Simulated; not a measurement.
# C7NH9, r2SCAN: a self-consistent calculation at fixed positions

Program: an electronic-structure code (development build), plane waves with its own PAW datasets. The system is an isolated atom, molecule or cluster in a periodic box.

## Input

Lengths are in Å, energies in eV and positions fractional. Keys for the starting density, mixing and convergence are left out.

```yaml
crystal:
  lattice:
    - [14.098768, 0.0, 0.0]
    - [0.0, 12.549841, 0.0]
    - [0.0, 0.0, 16.606292]
  atoms:
    - { symbol: C, position: [0.586885984, 0.48022789, 0.528141306] }
    - { symbol: C, position: [0.574150898, 0.477340377, 0.615910664] }
    - { symbol: C, position: [0.483940352, 0.457148685, 0.639932542] }
    - { symbol: C, position: [0.409744206, 0.433556704, 0.589280175] }
    - { symbol: "N", position: [0.426847536, 0.432287407, 0.508961567] }
    - { symbol: C, position: [0.516292755, 0.453062784, 0.48046282] }
    - { symbol: C, position: [0.534212494, 0.453419577, 0.387434028] }
    - { symbol: C, position: [0.493872968, 0.548600862, 0.351371001] }
    - { symbol: H, position: [0.658880315, 0.495331723, 0.505125649] }
    - { symbol: H, position: [0.630702907, 0.501452327, 0.658431317] }
    - { symbol: H, position: [0.46688331, 0.456623857, 0.710388866] }
    - { symbol: H, position: [0.341119685, 0.408141097, 0.615671281] }
    - { symbol: H, position: [0.489989555, 0.38322137, 0.362659318] }
    - { symbol: H, position: [0.603586222, 0.443066837, 0.373946373] }
    - { symbol: H, position: [0.515995496, 0.61677863, 0.387220692] }
    - { symbol: H, position: [0.414447517, 0.547805624, 0.351340939] }
    - { symbol: H, position: [0.514487256, 0.559372516, 0.289611134] }
kpoints:
  mp_grid: { grid: [1, 1, 1], shift: [0.0, 0.0, 0.0] }
magnetization:
  spin_polarized: false
scf:
  occupations: { method: fixed }
  lower_state_search: "off"
hamiltonian:
  pseudopotentials: { kind: paw }
  xc: r2scan
basis:
  ecutwfc: 500
```

## Result

- Free energy: -2289.6912 eV per cell, -134.6877 eV per atom (its zero depends on the PAW datasets)
- Valence electrons: 42
- k-points at the start of the run: 1
- Spin: not polarised

Electrons near each atom are the smooth valence density's integral over a sphere (radii in Å: C 1.06, N 1.02, H 0.66). The spheres may overlap, only waves up to 11 Å⁻¹ are summed, and the values aren't ionic charges.

| Atom | Electrons |
|---|---|
| C 1 | 4.73 |
| C 2 | 4.60 |
| C 3 | 4.71 |
| C 4 | 4.80 |
| N 5 | 5.40 |
| C 6 | 4.89 |
| C 7 | 4.75 |
| C 8 | 4.74 |
| H 9 | 0.86 |
| H 10 | 0.85 |
| H 11 | 0.77 |
| H 12 | 0.85 |
| H 13 | 0.81 |
| H 14 | 0.99 |
| H 15 | 0.89 |
| H 16 | 0.85 |
| H 17 | 0.90 |

Long-wave Fourier components of the smooth valence density, as its integral over the cell times exp(-iG·r), in electrons:

| h k l | d, Å | Re | Im |
|---|---|---|---|
| 0 0 1 | 16.606 | -32.3 | 1.07 |
| 1 0 0 | 14.099 | -37.2 | 0.81 |
| 0 1 0 | 12.550 | -38.3 | -7.26 |
| 1 0 1 | 10.748 | 29.0 | -0.71 |
| 1 0 -1 | 10.748 | 27.7 | -0.55 |
| 0 1 1 | 10.012 | 32.5 | 5.19 |
| 0 1 -1 | 10.012 | 26.4 | 7.78 |
| 1 1 0 | 9.374 | 32.8 | 5.03 |
| 1 -1 0 | 9.374 | 35.2 | -7.37 |
| 0 0 2 | 8.303 | 11.5 | -2.44 |
| 1 1 1 | 8.163 | -27.9 | -5.23 |
| 1 1 -1 | 8.163 | -21.7 | -4.01 |
| 1 -1 1 | 8.163 | -24.7 | 7.91 |
| 1 -1 -1 | 8.163 | -29.2 | 5.15 |

This state isn't known to be the ground state.
